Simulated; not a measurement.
# Mn2F4, r2SCAN +U: a self-consistent calculation at fixed positions

Program: an electronic-structure code (development build), plane waves with its own PAW datasets. The cell is a known structure type with other elements put in, at an estimated volume. It was generated, and needn't be a real material.

## Input

Lengths are in Å, energies in eV and positions fractional. Keys for the starting density, mixing and convergence are left out.

```yaml
crystal:
  lattice:
    - [4.98784784, 0.0, 0.0]
    - [0.0, 4.98784784, 0.0]
    - [0.0, 0.0, 3.27877014]
  atoms:
    - { symbol: Mn, position: [0.0, 0.0, 0.0], spin: 5.0 }
    - { symbol: Mn, position: [0.5, 0.5, 0.5], spin: 5.0 }
    - { symbol: F, position: [0.304, 0.304, 0.0] }
    - { symbol: F, position: [0.696, 0.696, 0.0] }
    - { symbol: F, position: [0.804, 0.196, 0.5] }
    - { symbol: F, position: [0.196, 0.804, 0.5] }
kpoints:
  mp_grid: { grid: [4, 4, 6], shift: [0.0, 0.0, 0.5] }
magnetization:
  spin_polarized: true
scf:
  occupations: { method: gaussian, width: 0.0897 }
  lower_state_search: full
hamiltonian:
  pseudopotentials: { kind: paw }
  xc: r2scan
  hubbard:
    projectors: all-electron-ortho-atomic
    sites: [{ species: Mn, l: d, u_eff: 6.82 }]
basis:
  ecutwfc: 500
```

## Result

- Free energy: -11051.4765 eV per cell, -1841.9128 eV per atom (its zero depends on the PAW datasets)
- Energy extrapolated to zero smearing: -11051.4765 eV per cell
- Valence electrons: 58
- k-points at the start of the run: 48 (the crystal's symmetry wasn't imposed)
- Spin: collinear
- Total spin moment of the cell: about 0.0 μB

Electrons near each atom are the smooth valence density's integral over a sphere (radii in Å: Mn 1.40, F 0.96). The spheres may overlap, only waves up to 11 Å⁻¹ are summed, and the values aren't ionic charges. The spin moments are the program's own, from other spheres that don't overlap.

| Atom | Electrons | Spin moment, μB |
|---|---|---|
| Mn 1 | 13.93 | -4.34 |
| Mn 2 | 13.93 | 4.34 |
| F 3 | 6.77 | 0.02 |
| F 4 | 6.77 | 0.02 |
| F 5 | 6.77 | -0.02 |
| F 6 | 6.77 | -0.02 |

Long-wave Fourier components of the smooth valence density, as its integral over the cell times exp(-iG·r), in electrons:

| h k l | d, Å | Re | Im |
|---|---|---|---|
| 1 1 0 | 3.527 | 24.8 | 0.00 |
| 1 -1 0 | 3.527 | 24.8 | 0.00 |
| 0 1 1 | 2.740 | 12.5 | 0.00 |
| 0 1 -1 | 2.740 | 12.5 | 0.00 |
| 1 0 1 | 2.740 | 12.5 | 0.00 |
| 1 0 -1 | 2.740 | 12.5 | 0.00 |
| 0 2 0 | 2.494 | 3.12 | 0.00 |
| 2 0 0 | 2.494 | 3.12 | 0.00 |
| 1 1 1 | 2.401 | -17.0 | 0.00 |
| 1 1 -1 | 2.401 | -17.0 | 0.00 |
| 1 -1 1 | 2.401 | 17.0 | 0.00 |
| 1 -1 -1 | 2.401 | 17.0 | 0.00 |
| 1 2 0 | 2.231 | 10.6 | 0.00 |
| 1 -2 0 | 2.231 | -10.6 | 0.00 |

This state isn't known to be the ground state.
